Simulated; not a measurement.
# NiHg, r2SCAN0: a self-consistent calculation at fixed positions

Program: an electronic-structure code (development build), plane waves with its own PAW datasets. The cell matches entry 7221171 of the Crystallography Open Database, at 0.963 times its volume per atom.

## Input

Lengths are in Å, energies in eV and positions fractional. Keys for the starting density, mixing and convergence are left out.

```yaml
crystal:
  lattice:
    - [2.94806136, 0.0, 0.0]
    - [0.0, 2.94806136, 0.0]
    - [0.0, 0.0, 3.10114328]
  atoms:
    - { symbol: Ni, position: [0.5, 0.5, 0.5], spin: 2.0 }
    - { symbol: Hg, position: [0.0, 0.0, 0.0] }
kpoints:
  mp_grid: { grid: [6, 6, 6], shift: [0, 0, 0] }
magnetization:
  spin_polarized: true
scf:
  occupations: { method: fermi_dirac }
hamiltonian:
  pseudopotentials: { kind: paw }
  xc: r2scan0
basis:
  ecutwfc: 500
```

## Result

- Free energy: -19666.7948 eV per cell, -9833.3974 eV per atom (its zero depends on the PAW datasets)
- Energy extrapolated to zero smearing: -19666.7927 eV per cell
- Valence electrons: 38
- k-points at the start of the run: 40
- Spin: collinear
- Total spin moment of the cell: about 0.9 μB

Electrons near each atom are the smooth valence density's integral over a sphere (radii in Å: Ni 1.38, Hg 1.40). The spheres may overlap, only waves up to 11 Å⁻¹ are summed, and the values aren't ionic charges. The spin moments are the program's own, from other spheres that don't overlap.

| Atom | Electrons | Spin moment, μB |
|---|---|---|
| Ni 1 | 17.86 | 0.90 |
| Hg 2 | 19.10 | 0.00 |

Long-wave Fourier components of the smooth valence density, as its integral over the cell times exp(-iG·r), in electrons:

| h k l | d, Å | Re | Im |
|---|---|---|---|
| 0 0 1 | 3.101 | -1.06 | 0.00 |
| 0 1 0 | 2.948 | -1.25 | 0.00 |
| 1 0 0 | 2.948 | -1.16 | 0.00 |
| 0 1 1 | 2.137 | 19.7 | 0.00 |
| 0 1 -1 | 2.137 | 19.7 | 0.00 |
| 1 0 1 | 2.137 | 19.6 | 0.00 |
| 1 0 -1 | 2.137 | 19.6 | 0.00 |
| 1 1 0 | 2.085 | 19.1 | 0.00 |
| 1 -1 0 | 2.085 | 19.1 | 0.00 |
| 1 1 1 | 1.730 | -3.30 | 0.00 |
| 1 1 -1 | 1.730 | -3.27 | 0.00 |
| 1 -1 1 | 1.730 | -3.27 | 0.00 |
| 1 -1 -1 | 1.730 | -3.30 | 0.00 |
| 0 0 2 | 1.551 | 13.0 | 0.00 |

This state isn't known to be the ground state.
